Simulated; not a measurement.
# CuF3Na, r2SCAN +U: a self-consistent calculation at fixed positions

Program: an electronic-structure code (development build), plane waves with its own PAW datasets. The cell is a known structure type with other elements put in, at an estimated volume. It was generated, and needn't be a real material.

## Input

Lengths are in Å, energies in eV and positions fractional. Keys for the starting density, mixing and convergence are left out.

```yaml
crystal:
  lattice:
    - [4.08340219, 0.0, 0.0]
    - [0.0, 4.08340219, 0.0]
    - [0.0, 0.0, 4.08340219]
  atoms:
    - { symbol: Cu, position: [0.0, 0.0, 0.0], spin: 1.0 }
    - { symbol: F, position: [0.5, 0.0, 0.0] }
    - { symbol: F, position: [0.0, 0.5, 0.0] }
    - { symbol: F, position: [0.0, 0.0, 0.5] }
    - { symbol: Na, position: [0.5, 0.5, 0.5] }
kpoints:
  mp_grid: { grid: [5, 5, 5], shift: [0.5, 0.5, 0.5] }
magnetization:
  spin_polarized: true
scf:
  occupations: { method: fermi_dirac, width: 0.0231 }
hamiltonian:
  pseudopotentials: { kind: paw }
  xc: r2scan
  hubbard:
    projectors: all-electron-ortho-atomic
    sites: [{ species: Cu, l: d, u_eff: 4.75 }]
basis:
  ecutwfc: 500
```

## Result

- Free energy: -10550.6946 eV per cell, -2110.1389 eV per atom (its zero depends on the PAW datasets)
- Energy extrapolated to zero smearing: -10550.6946 eV per cell
- Valence electrons: 49
- k-points at the start of the run: 63 (the crystal's symmetry wasn't imposed)
- Spin: collinear
- Total spin moment of the cell: about 1.0 μB

Electrons near each atom are the smooth valence density's integral over a sphere (radii in Å: Cu 1.40, F 0.96, Na 1.40). The spheres may overlap, only waves up to 11 Å⁻¹ are summed, and the values aren't ionic charges. The spin moments are the program's own, from other spheres that don't overlap.

| Atom | Electrons | Spin moment, μB |
|---|---|---|
| Cu 1 | 18.47 | 0.88 |
| F 2 | 6.73 | 0.02 |
| F 3 | 6.72 | 0.07 |
| F 4 | 6.73 | 0.02 |
| Na 5 | 8.05 | 0.00 |

Eigenvalues of the Hubbard occupation matrices (spin up; spin down):

- Cu 1 3d: 0.99 0.99 1.00 1.00 1.00; 0.13 0.99 1.00 1.00 1.00

Long-wave Fourier components of the smooth valence density, as the integral over the cell of the density times exp(-iG·r), in electrons:

| h k l | d, Å | Re | Im |
|---|---|---|---|
| 0 0 1 | 4.083 | 14.8 | 0.00 |
| 0 1 0 | 4.083 | 14.9 | 0.00 |
| 1 0 0 | 4.083 | 14.8 | 0.00 |
| 0 1 1 | 2.887 | 15.2 | 0.00 |
| 0 1 -1 | 2.887 | 15.2 | 0.00 |
| 1 0 1 | 2.887 | 15.1 | 0.00 |
| 1 0 -1 | 2.887 | 15.1 | 0.00 |
| 1 1 0 | 2.887 | 15.2 | 0.00 |
| 1 -1 0 | 2.887 | 15.2 | 0.00 |
| 1 1 1 | 2.358 | -7.31 | 0.00 |
| 1 1 -1 | 2.358 | -7.31 | 0.00 |
| 1 -1 1 | 2.358 | -7.31 | 0.00 |
| 1 -1 -1 | 2.358 | -7.31 | 0.00 |
| 0 0 2 | 2.042 | 29.2 | 0.00 |

This state isn't known to be the ground state.
